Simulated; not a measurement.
# PdF2Ag2, r2SCAN: a self-consistent calculation at fixed positions

Program: an electronic-structure code (development build), plane waves with its own PAW datasets. The cell is a known structure type with other elements put in, then strained and with its atoms displaced. It was generated, and needn't be a real material.

## Input

Lengths are in Å, energies in eV and positions fractional. Keys for the starting density, mixing and convergence are left out.

```yaml
crystal:
  lattice:
    - [0.003061, 3.112052, 0.004261]
    - [4.702438, 0.004636, -0.007174]
    - [2.360543, 1.551333, -5.096405]
  atoms:
    - { symbol: Pd, position: [0.989192, 0.985453, 0.001309], spin: 1.0 }
    - { symbol: F, position: [0.371187, 0.866263, 0.268504] }
    - { symbol: F, position: [0.640895, 0.146115, 0.734127] }
    - { symbol: Ag, position: [0.400899, 0.37662, 0.270496] }
    - { symbol: Ag, position: [0.594639, 0.628713, 0.707284] }
kpoints:
  mp_grid: { grid: [6, 4, 4], shift: [0.0, 0.0, 0.0] }
magnetization:
  spin_polarized: true
  magnetic_field: -170.32
scf:
  occupations: { method: tetrahedron }
hamiltonian:
  pseudopotentials: { kind: paw }
  xc: r2scan
basis:
  ecutwfc: 500
```

## Result

- Free energy: -23809.7836 eV per cell, -4761.9567 eV per atom (its zero depends on the PAW datasets)
- Valence electrons: 70
- k-points at the start of the run: 52
- Spin: collinear
- Total spin moment of the cell: about -1.0 μB

Electrons near each atom are the smooth valence density's integral over a sphere (radii in Å: Pd 1.40, F 0.96, Ag 1.40). The spheres may overlap, only waves up to 11 Å⁻¹ are summed, and the values aren't ionic charges. The spin moments are the program's own, from other spheres that don't overlap.

| Atom | Electrons | Spin moment, μB |
|---|---|---|
| Pd 1 | 17.38 | -0.72 |
| F 2 | 6.76 | -0.09 |
| F 3 | 6.76 | -0.09 |
| Ag 4 | 17.92 | 0.00 |
| Ag 5 | 17.92 | 0.00 |

Long-wave Fourier components of the smooth valence density, as its integral over the cell times exp(-iG·r), in electrons:

| h k l | d, Å | Re | Im |
|---|---|---|---|
| 0 0 1 | 5.095 | 7.52 | -0.55 |
| 0 1 1 | 4.275 | 5.65 | -0.11 |
| 0 1 0 | 4.265 | 0.53 | 1.37 |
| 1 0 0 | 2.979 | -16.2 | 0.78 |
| 1 0 1 | 2.974 | -5.66 | 0.18 |
| 0 1 2 | 2.757 | 24.3 | 3.95 |
| 0 1 -1 | 2.749 | 21.8 | -0.37 |
| 1 1 1 | 2.598 | 21.2 | 3.81 |
| 1 -1 0 | 2.593 | 22.4 | 0.43 |
| 0 0 2 | 2.547 | -19.7 | -2.87 |
| 0 2 1 | 2.351 | 38.4 | 1.52 |
| 1 1 0 | 2.315 | 13.9 | 1.33 |
| 1 -1 -1 | 2.314 | 9.56 | -0.12 |
| 1 1 2 | 2.314 | -1.13 | -0.23 |

This state isn't known to be the ground state.
